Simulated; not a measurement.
# F4Ge4Sn4, PBE: a self-consistent calculation at fixed positions

Program: an electronic-structure code (development build), plane waves with its own PAW datasets. The cell is a known structure type with other elements put in, at an estimated volume. It was generated, and needn't be a real material.

## Input

Lengths are in Å, energies in eV and positions fractional. Keys for the starting density, mixing and convergence are left out.

```yaml
crystal:
  lattice:
    - [5.767288, 0.0, 0.0]
    - [0.0, 4.109404, 0.0]
    - [0.0, 0.0, 9.542479]
  atoms:
    - { symbol: F, position: [0.4027, 0.25, 0.5195] }
    - { symbol: F, position: [0.0973, 0.75, 0.0195] }
    - { symbol: F, position: [0.9027, 0.25, 0.9805] }
    - { symbol: F, position: [0.5973, 0.75, 0.4805] }
    - { symbol: Ge, position: [0.3947, 0.25, 0.8638] }
    - { symbol: Ge, position: [0.1053, 0.75, 0.3638] }
    - { symbol: Ge, position: [0.8947, 0.25, 0.6362] }
    - { symbol: Ge, position: [0.6053, 0.75, 0.1362] }
    - { symbol: Sn, position: [0.2122, 0.25, 0.0861] }
    - { symbol: Sn, position: [0.2878, 0.75, 0.5861] }
    - { symbol: Sn, position: [0.7122, 0.25, 0.4139] }
    - { symbol: Sn, position: [0.7878, 0.75, 0.9139] }
kpoints:
  mp_grid: { grid: [3, 5, 2], shift: [0.5, 0.0, 0.5] }
magnetization:
  spin_polarized: false
scf:
  occupations: { method: fermi_dirac }
  lower_state_search: "off"
hamiltonian:
  pseudopotentials: { kind: paw }
  xc: pbe
basis:
  ecutwfc: 420
```

## Result

- Free energy: -44502.3712 eV per cell, -3708.5309 eV per atom (its zero depends on the PAW datasets)
- Energy extrapolated to zero smearing: -44502.2717 eV per cell
- Valence electrons: 140
- k-points at the start of the run: 6
- Spin: not polarised

Electrons near each atom are the smooth valence density's integral over a sphere (radii in Å: F 0.96, Ge 1.40, Sn 1.40). The spheres may overlap, only waves up to 11 Å⁻¹ are summed, and the values aren't ionic charges.

| Atom | Electrons |
|---|---|
| F 1 | 6.79 |
| F 2 | 6.79 |
| F 3 | 6.79 |
| F 4 | 6.79 |
| Ge 5 | 12.81 |
| Ge 6 | 12.81 |
| Ge 7 | 12.81 |
| Ge 8 | 12.81 |
| Sn 9 | 12.39 |
| Sn 10 | 12.39 |
| Sn 11 | 12.39 |
| Sn 12 | 12.39 |

Long-wave Fourier components of the smooth valence density, as its integral over the cell times exp(-iG·r), in electrons:

| h k l | d, Å | Re | Im |
|---|---|---|---|
| 1 0 1 | 4.936 | 4.75 | 0.00 |
| 1 0 -1 | 4.936 | 4.75 | 0.00 |
| 0 0 2 | 4.771 | 38.1 | 0.00 |
| 0 1 1 | 3.774 | 15.7 | 0.00 |
| 0 1 -1 | 3.774 | -15.7 | 0.00 |
| 1 0 2 | 3.676 | -9.70 | 0.00 |
| 1 0 -2 | 3.676 | 9.70 | 0.00 |
| 1 1 1 | 3.158 | -31.6 | 0.00 |
| 1 1 -1 | 3.158 | -31.6 | 0.00 |
| 1 -1 1 | 3.158 | 31.6 | 0.00 |
| 1 -1 -1 | 3.158 | 31.6 | 0.00 |
| 2 0 0 | 2.884 | -11.6 | 0.00 |
| 1 0 3 | 2.785 | 39.8 | 0.00 |
| 1 0 -3 | 2.785 | 39.8 | 0.00 |

This state isn't known to be the ground state.
